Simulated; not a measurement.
# Si2CeCo2, PBE: a self-consistent calculation at fixed positions

Program: an electronic-structure code (development build), plane waves with its own PAW datasets. The cell matches entry 1540263 of the Crystallography Open Database, at 0.993 times its volume per atom.

## Input

Lengths are in Å, energies in eV and positions fractional. Keys for the starting density, mixing and convergence are left out.

```yaml
crystal:
  lattice:
    - [0.0, 3.950996, 0.0]
    - [3.950996, 0.0, 0.0]
    - [1.975498, 1.975498, -4.878882]
  atoms:
    - { symbol: Si, position: [0.377, 0.377, 0.246] }
    - { symbol: Si, position: [0.623, 0.623, 0.754] }
    - { symbol: Ce, position: [0.0, 0.0, 0.0] }
    - { symbol: Co, position: [0.75, 0.25, 0.5] }
    - { symbol: Co, position: [0.25, 0.75, 0.5] }
kpoints:
  mp_grid: { grid: [5, 5, 4], shift: [0.0, 0.0, 0.0] }
magnetization:
  spin_polarized: false
scf:
  occupations: { method: fermi_dirac }
  lower_state_search: "off"
hamiltonian:
  pseudopotentials: { kind: paw }
  xc: pbe
basis:
  ecutwfc: 420
```

## Result

- Free energy: -18103.3463 eV per cell, -3620.6693 eV per atom (its zero depends on the PAW datasets)
- Energy extrapolated to zero smearing: -18103.2450 eV per cell
- Valence electrons: 54
- k-points at the start of the run: 33
- Spin: not polarised

Electrons near each atom are the smooth valence density's integral over a sphere (radii in Å: Si 1.40, Ce 1.40, Co 1.39). The spheres may overlap, only waves up to 11 Å⁻¹ are summed, and the values aren't ionic charges.

| Atom | Electrons |
|---|---|
| Si 1 | 3.79 |
| Si 2 | 3.79 |
| Ce 3 | 9.43 |
| Co 4 | 16.96 |
| Co 5 | 16.96 |

Long-wave Fourier components of the smooth valence density, as its integral over the cell times exp(-iG·r), in electrons:

| h k l | d, Å | Re | Im |
|---|---|---|---|
| 0 0 1 | 4.879 | -21.9 | 0.00 |
| 0 1 0 | 3.662 | 3.65 | 0.00 |
| 0 1 1 | 3.662 | 3.65 | 0.00 |
| 1 0 0 | 3.662 | 3.65 | 0.00 |
| 1 0 1 | 3.662 | 3.65 | 0.00 |
| 1 1 1 | 2.794 | -18.6 | 0.00 |
| 1 -1 0 | 2.794 | -18.6 | 0.00 |
| 0 1 2 | 2.511 | 3.89 | 0.00 |
| 0 1 -1 | 2.511 | 3.89 | 0.00 |
| 1 0 2 | 2.511 | 3.89 | 0.00 |
| 1 0 -1 | 2.511 | 3.89 | 0.00 |
| 0 0 2 | 2.439 | 24.1 | 0.00 |
| 1 1 0 | 2.424 | 25.0 | 0.00 |
| 1 1 2 | 2.424 | 25.0 | 0.00 |

This state isn't known to be the ground state.
